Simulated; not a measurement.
# Rb2F5Ge, PBE0: a self-consistent calculation at fixed positions

Program: an electronic-structure code (development build), plane waves with its own PAW datasets. The cell is a crystal's, with a point defect. It was generated, and needn't be a real material.

## Input

Lengths are in Å, energies in eV and positions fractional. Keys for the starting density, mixing and convergence are left out.

```yaml
crystal:
  lattice:
    - [5.930383, 0.06062, -0.037365]
    - [-2.912693, 4.926568, 0.132969]
    - [-0.030752, 0.108612, 4.846012]
  atoms:
    - { symbol: Rb, position: [0.319252, 0.681993, 0.667181] }
    - { symbol: Rb, position: [0.679215, 0.339803, 0.29386] }
    - { symbol: F, position: [0.156888, 0.846188, 0.227039] }
    - { symbol: F, position: [0.109418, 0.265555, 0.228108] }
    - { symbol: F, position: [0.84546, 0.151885, 0.803599] }
    - { symbol: F, position: [0.324211, 0.177126, 0.780449] }
    - { symbol: F, position: [0.859071, 0.701388, 0.800622] }
    - { symbol: Ge, position: [0.98436, 0.983976, 0.051921] }
kpoints:
  mp_grid: { grid: [2, 2, 3], shift: [0, 0, 0] }
magnetization:
  spin_polarized: false
scf:
  occupations: { method: fermi_dirac }
hamiltonian:
  pseudopotentials: { kind: paw }
  xc: pbe0
basis:
  ecutwfc: 420
```

## Result

The hybrid ran on the mesh above. Its free energy and density were then corrected to a 4×4×4 mesh, by adding the change that a PBE run showed between the two meshes.

- Free energy: -14880.8618 eV per cell, -1860.1077 eV per atom (its zero depends on the PAW datasets)
- Valence electrons: 67
- k-points at the start of the run: 8
- Spin: not polarised

Electrons near each atom are the smooth valence density's integral over a sphere (radii in Å: Rb 1.40, F 0.96, Ge 1.40). The spheres may overlap, only waves up to 11 Å⁻¹ are summed, and the values aren't ionic charges.

| Atom | Electrons |
|---|---|
| Rb 1 | 7.46 |
| Rb 2 | 7.47 |
| F 3 | 6.80 |
| F 4 | 6.85 |
| F 5 | 6.73 |
| F 6 | 6.71 |
| F 7 | 6.73 |
| Ge 8 | 14.45 |

Long-wave Fourier components of the smooth valence density, as its integral over the cell times exp(-iG·r), in electrons:

| h k l | d, Å | Re | Im |
|---|---|---|---|
| 1 0 0 | 5.136 | 19.6 | -3.79 |
| 1 -1 0 | 5.040 | 10.4 | -5.84 |
| 0 1 0 | 4.952 | 13.2 | -4.52 |
| 0 0 1 | 4.842 | 13.2 | 1.71 |
| 1 -1 -1 | 3.554 | 17.0 | -1.52 |
| 1 0 1 | 3.544 | 10.4 | -3.85 |
| 0 1 1 | 3.544 | 8.62 | -2.21 |
| 1 0 -1 | 3.502 | 17.7 | 9.64 |
| 1 -1 1 | 3.433 | 9.28 | -1.42 |
| 0 1 -1 | 3.386 | 16.5 | 0.10 |
| 2 -1 0 | 2.965 | 11.9 | 1.90 |
| 1 1 0 | 2.911 | 13.6 | -0.34 |
| 1 -2 0 | 2.859 | 1.82 | 2.42 |
| 2 0 0 | 2.568 | -2.58 | 5.87 |

This state isn't known to be the ground state.
